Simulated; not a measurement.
# Hf2Te, BLYP: a self-consistent calculation at fixed positions

Program: an electronic-structure code (development build), plane waves with its own PAW datasets. The cell is a known structure type with other elements put in, at an estimated volume. It was generated, and needn't be a real material.

## Input

Lengths are in Å, energies in eV and positions fractional. Keys for the starting density, mixing and convergence are left out.

```yaml
crystal:
  lattice:
    - [0.0, 3.659383, 3.659383]
    - [3.659383, 0.0, 3.659383]
    - [3.659383, 3.659383, 0.0]
  atoms:
    - { symbol: Hf, position: [0.25, 0.25, 0.25] }
    - { symbol: Hf, position: [0.75, 0.75, 0.75] }
    - { symbol: Te, position: [0.0, 0.0, 0.0] }
kpoints:
  mp_grid: { grid: [4, 4, 4], shift: [0.0, 0.0, 0.0] }
magnetization:
  spin_polarized: false
scf:
  occupations: { method: fermi_dirac }
  lower_state_search: "off"
hamiltonian:
  pseudopotentials: { kind: paw }
  xc: blyp
basis:
  ecutwfc: 420
```

## Result

- Free energy: -38485.8026 eV per cell, -12828.6009 eV per atom (its zero depends on the PAW datasets)
- Energy extrapolated to zero smearing: -38485.7556 eV per cell
- Valence electrons: 68
- k-points at the start of the run: 8
- Spin: not polarised

Electrons near each atom are the smooth valence density's integral over a sphere (radii in Å: Hf 1.40, Te 1.40). The spheres may overlap, only waves up to 11 Å⁻¹ are summed, and the values aren't ionic charges.

| Atom | Electrons |
|---|---|
| Hf 1 | 23.72 |
| Hf 2 | 23.72 |
| Te 3 | 14.13 |

Long-wave Fourier components of the smooth valence density, as its integral over the cell times exp(-iG·r), in electrons:

| h k l | d, Å | Re | Im |
|---|---|---|---|
| 0 1 0 | 4.226 | 11.8 | 0.00 |
| 1 0 0 | 4.226 | 11.8 | 0.00 |
| 0 0 1 | 4.226 | 11.8 | 0.00 |
| 1 1 1 | 4.226 | 11.8 | 0.00 |
| 1 1 0 | 3.659 | -27.8 | 0.00 |
| 0 1 1 | 3.659 | -27.8 | 0.00 |
| 1 0 1 | 3.659 | -27.8 | 0.00 |
| 1 -1 0 | 2.588 | 39.2 | 0.00 |
| 0 1 -1 | 2.588 | 39.2 | 0.00 |
| 1 0 -1 | 2.588 | 39.2 | 0.00 |
| 1 2 1 | 2.588 | 39.2 | 0.00 |
| 2 1 1 | 2.588 | 39.2 | 0.00 |
| 1 1 2 | 2.588 | 39.2 | 0.00 |
| 0 2 1 | 2.207 | 6.70 | 0.00 |

This state isn't known to be the ground state.
